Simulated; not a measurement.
# F6Au2K2, PBEsol: a self-consistent calculation at fixed positions

Program: an electronic-structure code (development build), plane waves with its own PAW datasets. The cell is a known structure type with other elements put in, at an estimated volume, with no exact symmetry. It was generated, and needn't be a real material.

## Input

Lengths are in Å, energies in eV and positions fractional. Keys for the starting density, mixing and convergence are left out.

```yaml
crystal:
  lattice:
    - [-3.00003313, 2.96480466, 3.88570703]
    - [3.01144475, -3.01254503, 3.93075796]
    - [2.9856644, 2.9981763, -3.9220664]
  atoms:
    - { symbol: F, position: [0.727065, 0.217203, 0.932659] }
    - { symbol: F, position: [0.258296, 0.266154, 0.511866] }
    - { symbol: F, position: [0.27113, 0.8029, 0.040834] }
    - { symbol: F, position: [0.782051, 0.738714, 0.501346] }
    - { symbol: Au, position: [0.463856, 0.976492, 0.490836] }
    - { symbol: Au, position: [0.014699, 0.487418, 0.500649] }
    - { symbol: K, position: [0.221066, 0.250273, 0.986537] }
    - { symbol: K, position: [0.730171, 0.773672, 0.029382] }
    - { symbol: F, position: [0.741484, 0.230893, 0.49345] }
    - { symbol: F, position: [0.260355, 0.749191, 0.476706] }
kpoints:
  mp_grid: { grid: [4, 4, 4], shift: [0.5, 0.5, 0.5] }
magnetization:
  spin_polarized: false
scf:
  occupations: { method: gaussian, width: 0.141 }
  lower_state_search: "off"
hamiltonian:
  pseudopotentials: { kind: paw }
  xc: pbesol
basis:
  ecutwfc: 420
```

## Result

- Free energy: -33843.3844 eV per cell, -3384.3384 eV per atom (its zero depends on the PAW datasets)
- Energy extrapolated to zero smearing: -33843.3839 eV per cell
- Valence electrons: 98
- k-points at the start of the run: 32
- Spin: not polarised

Electrons near each atom are the smooth valence density's integral over a sphere (radii in Å: F 0.96, Au 1.40, K 1.40). The spheres may overlap, only waves up to 11 Å⁻¹ are summed, and the values aren't ionic charges.

| Atom | Electrons |
|---|---|
| F 1 | 6.77 |
| F 2 | 6.77 |
| F 3 | 6.75 |
| F 4 | 6.70 |
| Au 5 | 19.41 |
| Au 6 | 18.21 |
| K 7 | 7.84 |
| K 8 | 7.84 |
| F 9 | 6.75 |
| F 10 | 7.11 |

Long-wave Fourier components of the smooth valence density, as its integral over the cell times exp(-iG·r), in electrons:

| h k l | d, Å | Re | Im |
|---|---|---|---|
| 0 1 -1 | 4.769 | -2.28 | 0.15 |
| 0 1 0 | 4.764 | 3.78 | 0.76 |
| 1 0 -1 | 4.751 | 0.87 | 3.30 |
| 1 0 0 | 4.713 | -0.71 | -4.78 |
| 1 -1 0 | 4.239 | -28.8 | 2.95 |
| 0 0 1 | 4.218 | -29.5 | -1.10 |
| 1 1 -1 | 3.908 | 27.4 | 0.09 |
| 1 -1 -1 | 2.998 | 22.9 | 0.12 |
| 1 -1 1 | 2.981 | 22.3 | 1.61 |
| 0 2 -1 | 2.889 | -21.0 | -0.87 |
| 1 1 -2 | 2.876 | -21.9 | -7.51 |
| 2 0 -1 | 2.858 | -20.3 | -8.11 |
| 1 1 0 | 2.857 | -21.4 | -3.15 |
| 1 -2 0 | 2.545 | -5.78 | -1.76 |

This state isn't known to be the ground state.
